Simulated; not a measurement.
# Cu2Sn7Hf4, r2SCAN: a self-consistent calculation at fixed positions

Program: an electronic-structure code (development build), plane waves with its own PAW datasets. The cell is a crystal's, with a point defect. It was generated, and needn't be a real material.

## Input

Lengths are in Å, energies in eV and positions fractional. Keys for the starting density, mixing and convergence are left out.

```yaml
crystal:
  lattice:
    - [4.009465, 0.058845, -0.01611]
    - [1.746837, -17.586813, -0.08302]
    - [0.016071, -0.017064, -3.989941]
  atoms:
    - { symbol: Cu, position: [0.716718, 0.482833, 0.78996] }
    - { symbol: Cu, position: [0.346813, 0.512547, 0.219572] }
    - { symbol: Sn, position: [0.420442, 0.052737, 0.751444] }
    - { symbol: Sn, position: [0.495624, 0.944641, 0.119611] }
    - { symbol: Sn, position: [0.193716, 0.58791, 0.781686] }
    - { symbol: Sn, position: [0.846918, 0.391566, 0.28988] }
    - { symbol: Sn, position: [0.137669, 0.77031, 0.24869] }
    - { symbol: Sn, position: [0.642827, 0.757703, 0.699893] }
    - { symbol: Sn, position: [0.369985, 0.230789, 0.290504] }
    - { symbol: Hf, position: [0.259586, 0.347461, 0.771053] }
    - { symbol: Hf, position: [0.637552, 0.644847, 0.191792] }
    - { symbol: Hf, position: [0.019611, 0.904218, 0.65611] }
    - { symbol: Hf, position: [0.983518, 0.102678, 0.212729] }
kpoints:
  mp_grid: { grid: [5, 1, 5], shift: [0.5, 0.5, 0.5] }
magnetization:
  spin_polarized: false
scf:
  occupations: { method: gaussian, width: 0.012 }
  lower_state_search: "off"
hamiltonian:
  pseudopotentials: { kind: paw }
  xc: r2scan
basis:
  ecutwfc: 500
```

## Result

- Free energy: -118461.7533 eV per cell, -9112.4426 eV per atom (its zero depends on the PAW datasets)
- Energy extrapolated to zero smearing: -118461.7531 eV per cell
- Valence electrons: 240
- k-points at the start of the run: 13
- Spin: not polarised

Electrons near each atom are the smooth valence density's integral over a sphere (radii in Å: Cu 1.40, Sn 1.40, Hf 1.40). The spheres may overlap, only waves up to 11 Å⁻¹ are summed, and the values aren't ionic charges.

| Atom | Electrons |
|---|---|
| Cu 1 | 18.67 |
| Cu 2 | 18.85 |
| Sn 3 | 12.69 |
| Sn 4 | 12.65 |
| Sn 5 | 12.66 |
| Sn 6 | 12.59 |
| Sn 7 | 12.54 |
| Sn 8 | 12.57 |
| Sn 9 | 12.35 |
| Hf 10 | 23.99 |
| Hf 11 | 24.10 |
| Hf 12 | 23.94 |
| Hf 13 | 23.89 |

Long-wave Fourier components of the smooth valence density, as its integral over the cell times exp(-iG·r), in electrons:

| h k l | d, Å | Re | Im |
|---|---|---|---|
| 0 1 0 | 17.610 | -18.8 | 10.3 |
| 0 2 0 | 8.805 | 27.8 | 2.51 |
| 0 3 0 | 5.870 | 4.43 | -7.41 |
| 0 4 0 | 4.402 | -19.9 | -4.93 |
| 1 0 0 | 3.996 | -3.12 | -16.2 |
| 0 0 1 | 3.990 | 11.8 | -8.89 |
| 1 1 0 | 3.969 | 6.26 | -11.2 |
| 0 1 1 | 3.898 | -13.7 | -2.48 |
| 0 1 -1 | 3.884 | -9.91 | 0.08 |
| 1 -1 0 | 3.828 | 50.1 | 0.41 |
| 1 2 0 | 3.760 | 11.4 | 20.8 |
| 0 2 1 | 3.646 | -35.3 | -5.62 |
| 0 2 -1 | 3.622 | 60.2 | -29.7 |
| 1 -2 0 | 3.528 | -13.7 | -10.2 |

This state isn't known to be the ground state.
